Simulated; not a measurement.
# NdIr2Ga2, PBE: a self-consistent calculation at fixed positions

Program: an electronic-structure code (development build), plane waves with its own PAW datasets. The cell is a known structure type with other elements put in, at an estimated volume. It was generated, and needn't be a real material.

## Input

Lengths are in Å, energies in eV and positions fractional. Keys for the starting density, mixing and convergence are left out.

```yaml
crystal:
  lattice:
    - [0.0, 4.07802568, 0.0]
    - [4.07802568, 0.0, 0.0]
    - [2.03901284, 2.03901284, -5.3465407]
  atoms:
    - { symbol: Nd, position: [0.0, 0.0, 0.0] }
    - { symbol: Ir, position: [0.75, 0.25, 0.5] }
    - { symbol: Ir, position: [0.25, 0.75, 0.5] }
    - { symbol: Ga, position: [0.3797, 0.3797, 0.2406] }
    - { symbol: Ga, position: [0.6203, 0.6203, 0.7594] }
kpoints:
  mp_grid: { grid: [5, 5, 4], shift: [0.5, 0.5, 0.0] }
magnetization:
  spin_polarized: true
scf:
  occupations: { method: cold, width: 0.0383 }
hamiltonian:
  pseudopotentials: { kind: paw }
  xc: pbe
basis:
  ecutwfc: 420
```

## Result

- Free energy: -38770.6491 eV per cell, -7754.1298 eV per atom (its zero depends on the PAW datasets)
- Energy extrapolated to zero smearing: -38770.6493 eV per cell
- Valence electrons: 74
- k-points at the start of the run: 51 (the crystal's symmetry wasn't imposed)
- Spin: collinear
- Total spin moment of the cell: about 3.2 μB

Electrons near each atom are the smooth valence density's integral over a sphere (radii in Å: Nd 1.40, Ir 1.40, Ga 1.40). The spheres may overlap, only waves up to 11 Å⁻¹ are summed, and the values aren't ionic charges. The spin moments are the program's own, from other spheres that don't overlap.

| Atom | Electrons | Spin moment, μB |
|---|---|---|
| Nd 1 | 11.60 | 3.22 |
| Ir 2 | 16.11 | -0.08 |
| Ir 3 | 16.11 | -0.08 |
| Ga 4 | 12.67 | 0.00 |
| Ga 5 | 12.67 | 0.00 |

Long-wave Fourier components of the smooth valence density, as its integral over the cell times exp(-iG·r), in electrons:

| h k l | d, Å | Re | Im |
|---|---|---|---|
| 0 0 1 | 5.346 | -16.6 | 0.00 |
| 0 1 0 | 3.810 | -6.40 | 0.00 |
| 0 1 1 | 3.810 | -6.40 | 0.00 |
| 1 0 0 | 3.810 | -6.40 | 0.00 |
| 1 0 1 | 3.810 | -6.40 | 0.00 |
| 1 1 1 | 2.884 | 4.92 | 0.00 |
| 1 -1 0 | 2.884 | 4.92 | 0.00 |
| 0 1 2 | 2.684 | 16.5 | 0.00 |
| 0 1 -1 | 2.684 | 16.5 | 0.00 |
| 1 0 2 | 2.684 | 16.5 | 0.00 |
| 1 0 -1 | 2.684 | 16.5 | 0.00 |
| 0 0 2 | 2.673 | 6.08 | 0.00 |
| 1 1 0 | 2.538 | 22.6 | 0.00 |
| 1 1 2 | 2.538 | 22.6 | 0.00 |

This state isn't known to be the ground state. An open f shell has many self-consistent states, and a run often ends in a higher one.
